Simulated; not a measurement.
# Rb2FeCl6Zr, a composed functional: a self-consistent calculation at fixed positions

Program: an electronic-structure code (development build), plane waves with its own PAW datasets. The cell is a known structure type with other elements put in, at an estimated volume. It was generated, and needn't be a real material.

## Input

Lengths are in Å, energies in eV and positions fractional. Keys for the starting density, mixing and convergence are left out.

```yaml
crystal:
  lattice:
    - [0.0, 5.174566, 5.174566]
    - [5.174566, 0.0, 5.174566]
    - [5.174566, 5.174566, 0.0]
  atoms:
    - { symbol: Rb, position: [0.75, 0.75, 0.75] }
    - { symbol: Rb, position: [0.25, 0.25, 0.25] }
    - { symbol: Fe, position: [0.0, 0.0, 0.0] }
    - { symbol: Cl, position: [0.7696, 0.7696, 0.2304] }
    - { symbol: Cl, position: [0.2304, 0.2304, 0.7696] }
    - { symbol: Cl, position: [0.2304, 0.7696, 0.7696] }
    - { symbol: Cl, position: [0.7696, 0.2304, 0.2304] }
    - { symbol: Cl, position: [0.7696, 0.2304, 0.7696] }
    - { symbol: Cl, position: [0.2304, 0.7696, 0.2304] }
    - { symbol: Zr, position: [0.5, 0.5, 0.5] }
kpoints:
  mp_grid: { grid: [3, 3, 3], shift: [0.0, 0.0, 0.0] }
magnetization:
  spin_polarized: false
scf:
  occupations: { method: cold, width: 0.0108 }
  lower_state_search: "off"
hamiltonian:
  pseudopotentials: { kind: paw }
  xc: { exchange: pbe, correlation: pbe }
basis:
  ecutwfc: 420
```

## Result

- Free energy: -21687.9162 eV per cell, -2168.7916 eV per atom (its zero depends on the PAW datasets)
- Energy extrapolated to zero smearing: -21687.9156 eV per cell
- Valence electrons: 88
- k-points at the start of the run: 4
- Spin: not polarised

Electrons near each atom are the smooth valence density's integral over a sphere (radii in Å: Rb 1.40, Fe 1.40, Cl 1.28, Zr 1.40). The spheres may overlap, only waves up to 11 Å⁻¹ are summed, and the values aren't ionic charges.

| Atom | Electrons |
|---|---|
| Rb 1 | 7.43 |
| Rb 2 | 7.43 |
| Fe 3 | 15.62 |
| Cl 4 | 6.23 |
| Cl 5 | 6.23 |
| Cl 6 | 6.23 |
| Cl 7 | 6.23 |
| Cl 8 | 6.23 |
| Cl 9 | 6.23 |
| Zr 10 | 9.70 |

Long-wave Fourier components of the smooth valence density, as its integral over the cell times exp(-iG·r), in electrons:

| h k l | d, Å | Re | Im |
|---|---|---|---|
| 0 0 1 | 5.975 | 9.31 | 0.00 |
| 0 1 0 | 5.975 | 9.31 | 0.00 |
| 1 0 0 | 5.975 | 9.31 | 0.00 |
| 1 1 1 | 5.975 | 9.31 | 0.00 |
| 0 1 1 | 5.175 | 21.3 | 0.00 |
| 1 0 1 | 5.175 | 21.3 | 0.00 |
| 1 1 0 | 5.175 | 21.3 | 0.00 |
| 0 1 -1 | 3.659 | 21.5 | 0.00 |
| 1 0 -1 | 3.659 | 21.5 | 0.00 |
| 1 1 2 | 3.659 | 21.5 | 0.00 |
| 1 2 1 | 3.659 | 21.5 | 0.00 |
| 1 -1 0 | 3.659 | 21.5 | 0.00 |
| 2 1 1 | 3.659 | 21.5 | 0.00 |
| 0 1 2 | 3.120 | 4.72 | 0.00 |

This state isn't known to be the ground state.
